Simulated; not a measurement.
# Si2ThPt2, PBE: a self-consistent calculation at fixed positions

Program: an electronic-structure code (development build), plane waves with its own PAW datasets. The cell is a known structure type with other elements put in, at an estimated volume. It was generated, and needn't be a real material.

## Input

Lengths are in Å, energies in eV and positions fractional. Keys for the starting density, mixing and convergence are left out.

```yaml
crystal:
  lattice:
    - [0.0, 4.149434, 0.0]
    - [4.149434, 0.0, 0.0]
    - [2.074717, 2.074717, -5.035161]
  atoms:
    - { symbol: Si, position: [0.37, 0.37, 0.26] }
    - { symbol: Si, position: [0.63, 0.63, 0.74] }
    - { symbol: Th, position: [0.0, 0.0, 0.0] }
    - { symbol: Pt, position: [0.75, 0.25, 0.5] }
    - { symbol: Pt, position: [0.25, 0.75, 0.5] }
kpoints:
  mp_grid: { grid: [5, 5, 4], shift: [0.5, 0.5, 0.0] }
magnetization:
  spin_polarized: false
scf:
  occupations: { method: gaussian, width: 0.0861 }
  lower_state_search: "off"
hamiltonian:
  pseudopotentials: { kind: paw }
  xc: pbe
basis:
  ecutwfc: 420
```

## Result

- Free energy: -39556.0333 eV per cell, -7911.2067 eV per atom (its zero depends on the PAW datasets)
- Energy extrapolated to zero smearing: -39556.0305 eV per cell
- Valence electrons: 56
- k-points at the start of the run: 33
- Spin: not polarised

Electrons near each atom are the smooth valence density's integral over a sphere (radii in Å: Si 1.40, Th 1.40, Pt 1.40). The spheres may overlap, only waves up to 11 Å⁻¹ are summed, and the values aren't ionic charges.

| Atom | Electrons |
|---|---|
| Si 1 | 3.96 |
| Si 2 | 3.96 |
| Th 3 | 8.54 |
| Pt 4 | 17.40 |
| Pt 5 | 17.40 |

Long-wave Fourier components of the smooth valence density, as its integral over the cell times exp(-iG·r), in electrons:

| h k l | d, Å | Re | Im |
|---|---|---|---|
| 0 0 1 | 5.035 | -22.3 | 0.00 |
| 0 1 0 | 3.837 | 3.21 | 0.00 |
| 0 1 1 | 3.837 | 3.21 | 0.00 |
| 1 0 0 | 3.837 | 3.21 | 0.00 |
| 1 0 1 | 3.837 | 3.21 | 0.00 |
| 1 1 1 | 2.934 | -15.8 | 0.00 |
| 1 -1 0 | 2.934 | -15.8 | 0.00 |
| 0 1 2 | 2.610 | 3.71 | 0.00 |
| 0 1 -1 | 2.610 | 3.72 | 0.00 |
| 1 0 2 | 2.610 | 3.71 | 0.00 |
| 1 0 -1 | 2.610 | 3.72 | 0.00 |
| 1 1 0 | 2.535 | 20.5 | 0.00 |
| 1 1 2 | 2.535 | 20.5 | 0.00 |
| 1 -1 1 | 2.535 | 20.5 | 0.00 |

This state isn't known to be the ground state.
